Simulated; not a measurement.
# O, r2SCAN: a self-consistent calculation at fixed positions

Program: an electronic-structure code (development build), plane waves with its own PAW datasets. The cell is a known structure type with other elements put in, at an estimated volume. It was generated, and needn't be a real material.

## Input

Lengths are in Å, energies in eV and positions fractional. Keys for the starting density, mixing and convergence are left out.

```yaml
crystal:
  lattice:
    - [0.0, 1.603655, 1.603655]
    - [1.603655, 0.0, 1.603655]
    - [1.603655, 1.603655, 0.0]
  atoms:
    - { symbol: O, position: [0.0, 0.0, 0.0] }
kpoints:
  mp_grid: { grid: [9, 9, 9], shift: [0.0, 0.0, 0.0] }
magnetization:
  spin_polarized: false
scf:
  occupations: { method: gaussian, width: 0.1795 }
  lower_state_search: "off"
hamiltonian:
  pseudopotentials: { kind: paw }
  xc: r2scan
basis:
  ecutwfc: 500
```

## Result

- Free energy: -562.9238 eV per cell, -562.9238 eV per atom (its zero depends on the PAW datasets)
- Energy extrapolated to zero smearing: -562.9164 eV per cell
- Valence electrons: 6
- k-points at the start of the run: 35
- Spin: not polarised

Electrons near each atom are the smooth valence density's integral over a sphere (radii in Å: O 0.95). The spheres may overlap, only waves up to 11 Å⁻¹ are summed, and the values aren't ionic charges.

| Atom | Electrons |
|---|---|
| O 1 | 5.10 |

Long-wave Fourier components of the smooth valence density, as its integral over the cell times exp(-iG·r), in electrons:

| h k l | d, Å | Re | Im |
|---|---|---|---|
| 0 0 1 | 1.852 | 2.53 | 0.00 |
| 0 1 0 | 1.852 | 2.53 | 0.00 |
| 1 0 0 | 1.852 | 2.53 | 0.00 |
| 1 1 1 | 1.852 | 2.53 | 0.00 |
| 0 1 1 | 1.604 | 1.98 | 0.00 |
| 1 0 1 | 1.604 | 1.98 | 0.00 |
| 1 1 0 | 1.604 | 1.98 | 0.00 |
| 0 1 -1 | 1.134 | 0.82 | 0.00 |
| 1 0 -1 | 1.134 | 0.82 | 0.00 |
| 1 1 2 | 1.134 | 0.82 | 0.00 |
| 1 2 1 | 1.134 | 0.82 | 0.00 |
| 1 -1 0 | 1.134 | 0.82 | 0.00 |
| 2 1 1 | 1.134 | 0.82 | 0.00 |
| 0 1 2 | 0.967 | 0.45 | 0.00 |

This state isn't known to be the ground state.
